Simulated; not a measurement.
# Sm2O6Cu2, PBE +U: a self-consistent calculation at fixed positions

Program: an electronic-structure code (development build), plane waves with its own PAW datasets. The cell is a known structure type with other elements put in, at an estimated volume. It was generated, and needn't be a real material.

## Input

Lengths are in Å, energies in eV and positions fractional. Keys for the starting density, mixing and convergence are left out.

```yaml
crystal:
  lattice:
    - [5.65978386, 0.0, 0.0]
    - [-2.82989243, 4.90152229, 0.0]
    - [0.0, -3.26767822, 4.6808783]
  atoms:
    - { symbol: Sm, position: [0.0, 0.0, 0.0], spin: 5.0 }
    - { symbol: Sm, position: [0.5, 0.0, 0.5], spin: -5.0 }
    - { symbol: O, position: [0.8108, 0.5117, 0.753] }
    - { symbol: O, position: [0.2413, 0.0521, 0.753] }
    - { symbol: O, position: [0.7009, 0.9422, 0.753] }
    - { symbol: O, position: [0.7413, 0.9422, 0.253] }
    - { symbol: O, position: [0.2009, 0.5117, 0.253] }
    - { symbol: O, position: [0.3108, 0.0521, 0.253] }
    - { symbol: Cu, position: [0.2492, 0.4984, 0.7476], spin: 1.0 }
    - { symbol: Cu, position: [0.7492, 0.4984, 0.2476], spin: -1.0 }
kpoints:
  mp_grid: { grid: [4, 5, 4], shift: [0.0, 0.5, 0.0] }
magnetization:
  spin_polarized: true
scf:
  occupations: { method: methfessel_paxton, width: 0.0954 }
hamiltonian:
  pseudopotentials: { kind: paw }
  xc: pbe
  hubbard:
    projectors: all-electron-ortho-atomic
    sites:
      - { species: Cu, l: d, u_eff: 4.34 }
      - { species: Sm, l: f, u_eff: 4.09 }
basis:
  ecutwfc: 420
```

## Result

- Free energy: -33132.8278 eV per cell, -3313.2828 eV per atom (its zero depends on the PAW datasets)
- Energy extrapolated to zero smearing: -33132.8280 eV per cell
- Valence electrons: 106
- k-points at the start of the run: 42
- Spin: collinear
- Total spin moment of the cell: about 2.0 μB

Electrons near each atom are the smooth valence density's integral over a sphere (radii in Å: Sm 1.40, O 0.95, Cu 1.40). The spheres may overlap, only waves up to 11 Å⁻¹ are summed, and the values aren't ionic charges. The spin moments are the program's own, from other spheres that don't overlap.

| Atom | Electrons | Spin moment, μB |
|---|---|---|
| Sm 1 | 14.66 | 4.46 |
| Sm 2 | 14.65 | -4.20 |
| O 3 | 5.67 | 0.24 |
| O 4 | 5.67 | 0.25 |
| O 5 | 5.67 | 0.22 |
| O 6 | 5.67 | 0.27 |
| O 7 | 5.67 | 0.26 |
| O 8 | 5.67 | 0.24 |
| Cu 9 | 17.84 | 0.07 |
| Cu 10 | 17.83 | 0.07 |

Long-wave Fourier components of the smooth valence density, as its integral over the cell times exp(-iG·r), in electrons:

| h k l | d, Å | Re | Im |
|---|---|---|---|
| 1 0 -1 | 4.019 | -1.45 | -0.79 |
| 1 -1 1 | 4.019 | -1.46 | 0.79 |
| 0 1 0 | 4.019 | -1.45 | 0.79 |
| 0 1 -2 | 2.854 | 37.2 | -1.79 |
| 1 0 1 | 2.854 | 37.2 | 1.79 |
| 1 -1 -1 | 2.854 | 37.2 | -1.79 |
| 2 -1 0 | 2.830 | 35.1 | 0.00 |
| 1 1 -1 | 2.830 | 35.1 | 0.00 |
| 1 -2 1 | 2.830 | 35.1 | 0.00 |
| 1 1 0 | 2.422 | -9.86 | 0.20 |
| 1 1 -2 | 2.422 | 9.88 | 0.20 |
| 2 -1 1 | 2.422 | 9.89 | -0.20 |
| 1 -2 0 | 2.422 | 9.88 | 0.20 |
| 1 -2 2 | 2.422 | -9.85 | 0.20 |

This state isn't known to be the ground state. An open f shell has many self-consistent states, and a run often ends in a higher one.
